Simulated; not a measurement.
# Si4Se8, PBE: a self-consistent calculation at fixed positions

Program: an electronic-structure code (development build), plane waves with its own PAW datasets. The cell is a slab in vacuum. It was generated, and needn't be a real material.

## Input

Lengths are in Å, energies in eV and positions fractional. Keys for the starting density, mixing and convergence are left out.

```yaml
crystal:
  lattice:
    - [6.039956, 0.0, 0.0]
    - [-3.103842, -5.731576, 0.0]
    - [0.0, 0.0, 24.6974745]
  atoms:
    - { symbol: Si, position: [0.248067, 0.108532, 0.33730087] }
    - { symbol: Si, position: [0.894716, 0.531374, 0.55059259] }
    - { symbol: Si, position: [0.625243, 0.007731, 0.33683663] }
    - { symbol: Si, position: [0.383722, 0.527711, 0.55118301] }
    - { symbol: Se, position: [0.060124, 0.357374, 0.31570295] }
    - { symbol: Se, position: [0.817006, 0.783805, 0.52655671] }
    - { symbol: Se, position: [0.771793, 0.831916, 0.3630421] }
    - { symbol: Se, position: [0.510773, 0.231128, 0.56895779] }
    - { symbol: Se, position: [0.477781, 0.134632, 0.40178389] }
    - { symbol: Se, position: [0.14817, 0.572656, 0.62141957] }
    - { symbol: Se, position: [0.123889, 0.478291, 0.47373239] }
    - { symbol: Se, position: [0.791558, 0.876529, 0.68429705] }
kpoints:
  mp_grid: { grid: [4, 3, 1], shift: [0.0, 0.0, 0.0] }
magnetization:
  spin_polarized: false
scf:
  occupations: { method: fermi_dirac }
hamiltonian:
  pseudopotentials: { kind: paw }
  xc: pbe
basis:
  ecutwfc: 420
```

## Result

- Free energy: -46291.5626 eV per cell, -3857.6302 eV per atom (its zero depends on the PAW datasets)
- Energy extrapolated to zero smearing: -46291.3716 eV per cell
- Valence electrons: 144
- k-points at the start of the run: 7
- Spin: not polarised

Electrons near each atom are the smooth valence density's integral over a sphere (radii in Å: Si 1.40, Se 1.40). The spheres may overlap, only waves up to 11 Å⁻¹ are summed, and the values aren't ionic charges.

| Atom | Electrons |
|---|---|
| Si 1 | 3.45 |
| Si 2 | 4.09 |
| Si 3 | 4.24 |
| Si 4 | 3.32 |
| Se 5 | 14.90 |
| Se 6 | 15.30 |
| Se 7 | 15.39 |
| Se 8 | 15.06 |
| Se 9 | 15.35 |
| Se 10 | 15.05 |
| Se 11 | 14.96 |
| Se 12 | 14.51 |

Long-wave Fourier components of the smooth valence density, as its integral over the cell times exp(-iG·r), in electrons:

| h k l | d, Å | Re | Im |
|---|---|---|---|
| 0 0 1 | 24.698 | -105 | -7.74 |
| 0 0 2 | 12.349 | 24.4 | 4.74 |
| 0 0 3 | 8.232 | 27.6 | 8.36 |
| 0 0 4 | 6.174 | -22.9 | -21.0 |
| 0 1 0 | 5.732 | -4.92 | 3.76 |
| 0 1 1 | 5.583 | -10.4 | -6.64 |
| 0 1 -1 | 5.583 | 27.0 | 1.87 |
| 1 -1 0 | 5.376 | 2.95 | 14.6 |
| 1 0 0 | 5.311 | 13.0 | 12.0 |
| 1 -1 1 | 5.253 | 7.51 | 1.40 |
| 1 -1 -1 | 5.253 | -5.29 | -5.80 |
| 0 1 2 | 5.199 | 0.99 | 13.9 |
| 0 1 -2 | 5.199 | -30.1 | -14.9 |
| 1 0 1 | 5.192 | -9.27 | -7.28 |

This state isn't known to be the ground state.
